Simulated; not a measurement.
# B4Ce2C4, PBE: a self-consistent calculation at fixed positions

Program: an electronic-structure code (development build), plane waves with its own PAW datasets. The cell is strained, with displaced atoms. It was generated, and needn't be a real material.

## Input

Lengths are in Å, energies in eV and positions fractional. Keys for the starting density, mixing and convergence are left out.

```yaml
crystal:
  lattice:
    - [5.281027, -0.010914, -0.048367]
    - [-0.010914, 5.214096, -0.012588]
    - [-0.034636, -0.009014, 3.784602]
  atoms:
    - { symbol: B, position: [0.369869, 0.884772, 0.518375] }
    - { symbol: B, position: [0.142218, 0.391177, 0.489692] }
    - { symbol: B, position: [0.611103, 0.120886, 0.484589] }
    - { symbol: B, position: [0.8479, 0.630539, 0.512164] }
    - { symbol: Ce, position: [0.992709, 0.006528, 0.98475] }
    - { symbol: Ce, position: [0.489542, 0.498917, 0.992215] }
    - { symbol: C, position: [0.144273, 0.673207, 0.511696] }
    - { symbol: C, position: [0.303914, 0.158831, 0.490877] }
    - { symbol: C, position: [0.800391, 0.314099, 0.500753] }
    - { symbol: C, position: [0.674923, 0.811576, 0.507047] }
kpoints:
  mp_grid: { grid: [4, 4, 5], shift: [0.5, 0.0, 0.0] }
magnetization:
  spin_polarized: true
scf:
  occupations: { method: methfessel_paxton, width: 0.1035 }
hamiltonian:
  pseudopotentials: { kind: paw }
  xc: pbe
basis:
  ecutwfc: 420
```

## Result

- Free energy: -14780.4038 eV per cell, -1478.0404 eV per atom (its zero depends on the PAW datasets)
- Energy extrapolated to zero smearing: -14780.4043 eV per cell
- Valence electrons: 52
- k-points at the start of the run: 40
- Spin: collinear
- Total spin moment of the cell: about 0.5 μB

Electrons near each atom are the smooth valence density's integral over a sphere (radii in Å: B 1.15, Ce 1.40, C 1.06). The spheres may overlap, only waves up to 11 Å⁻¹ are summed, and the values aren't ionic charges. The spin moments are the program's own, from other spheres that don't overlap.

| Atom | Electrons | Spin moment, μB |
|---|---|---|
| B 1 | 3.91 | 0.00 |
| B 2 | 3.88 | 0.00 |
| B 3 | 4.02 | 0.00 |
| B 4 | 4.26 | 0.00 |
| Ce 5 | 9.48 | 0.14 |
| Ce 6 | 9.49 | 0.27 |
| C 7 | 4.38 | 0.00 |
| C 8 | 4.47 | 0.00 |
| C 9 | 4.27 | 0.00 |
| C 10 | 4.51 | 0.00 |

Long-wave Fourier components of the smooth valence density, as its integral over the cell times exp(-iG·r), in electrons:

| h k l | d, Å | Re | Im |
|---|---|---|---|
| 1 0 0 | 5.280 | -0.06 | 0.09 |
| 0 1 0 | 5.214 | 0.22 | -0.06 |
| 0 0 1 | 3.784 | -6.29 | 1.20 |
| 1 -1 0 | 3.718 | 7.29 | -0.21 |
| 1 1 0 | 3.702 | 6.40 | 0.42 |
| 1 0 -1 | 3.103 | 0.04 | -0.72 |
| 0 1 -1 | 3.070 | 0.52 | -0.59 |
| 0 1 1 | 3.055 | -0.89 | -0.36 |
| 1 0 1 | 3.050 | -0.08 | -0.03 |
| 1 1 -1 | 2.668 | 11.3 | -0.31 |
| 1 -1 -1 | 2.665 | 10.7 | 1.00 |
| 2 0 0 | 2.640 | 1.26 | -0.46 |
| 1 -1 1 | 2.640 | 10.4 | 1.68 |
| 1 1 1 | 2.625 | 11.1 | 0.89 |

This state isn't known to be the ground state. An open f shell has many self-consistent states, and a run often ends in a higher one.
